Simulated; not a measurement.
# Ni2VB4, ωPBEh: a self-consistent calculation at fixed positions

Program: an electronic-structure code (development build), plane waves with its own PAW datasets. The cell is a known structure type with other elements put in, then strained and with its atoms displaced. It was generated, and needn't be a real material.

## Input

Lengths are in Å, energies in eV and positions fractional. Keys for the starting density, mixing and convergence are left out.

```yaml
crystal:
  lattice:
    - [0.009965, 0.002332, 2.982504]
    - [3.083795, 0.00188, 0.010166]
    - [1.540753, 6.222083, -1.481311]
  atoms:
    - { symbol: Ni, position: [0.162527, 0.8043, 0.370222] }
    - { symbol: Ni, position: [0.786619, 0.140109, 0.638901] }
    - { symbol: V, position: [0.454734, 0.025864, 0.981284] }
    - { symbol: B, position: [0.349727, 0.580205, 0.755553] }
    - { symbol: B, position: [0.589187, 0.422887, 0.245816] }
    - { symbol: B, position: [0.920687, 0.54855, 0.865111] }
    - { symbol: B, position: [0.050808, 0.453357, 0.122163] }
kpoints:
  mp_grid: { grid: [4, 4, 2], shift: [0, 0, 0] }
magnetization:
  spin_polarized: false
scf:
  occupations: { method: fermi_dirac }
hamiltonian:
  pseudopotentials: { kind: paw }
  xc: wpbeh
basis:
  ecutwfc: 420
```

## Result

The hybrid ran on the mesh above. Its free energy and density were then corrected to a 6×6×3 mesh, by adding the change that a PBE run showed between the two meshes.

- Free energy: -15214.2560 eV per cell, -2173.4651 eV per atom (its zero depends on the PAW datasets)
- Valence electrons: 61
- k-points at the start of the run: 20
- Spin: not polarised

Electrons near each atom are the smooth valence density's integral over a sphere (radii in Å: Ni 1.38, V 1.40, B 1.15). The spheres may overlap, only waves up to 11 Å⁻¹ are summed, and the values aren't ionic charges.

| Atom | Electrons |
|---|---|
| Ni 1 | 17.98 |
| Ni 2 | 18.15 |
| V 3 | 13.19 |
| B 4 | 3.55 |
| B 5 | 3.29 |
| B 6 | 3.96 |
| B 7 | 3.75 |

Long-wave Fourier components of the smooth valence density, as its integral over the cell times exp(-iG·r), in electrons:

| h k l | d, Å | Re | Im |
|---|---|---|---|
| 0 0 1 | 6.222 | -7.19 | 2.14 |
| 0 0 2 | 3.111 | 1.97 | 2.24 |
| 0 1 1 | 2.994 | 13.2 | 0.81 |
| 0 1 0 | 2.992 | 16.2 | 1.02 |
| 1 0 0 | 2.901 | 2.91 | -0.86 |
| 1 0 -1 | 2.899 | 4.28 | 0.60 |
| 0 1 2 | 2.476 | -14.3 | -2.27 |
| 0 1 -1 | 2.473 | -16.9 | -6.81 |
| 1 0 1 | 2.423 | -27.2 | -5.42 |
| 1 0 -2 | 2.420 | -27.8 | -5.10 |
| 1 1 0 | 2.151 | 14.6 | 6.69 |
| 1 -1 -1 | 2.137 | 16.1 | -1.49 |
| 0 0 3 | 2.074 | 22.0 | 0.37 |
| 1 1 1 | 2.034 | -21.8 | -6.28 |

This state isn't known to be the ground state.
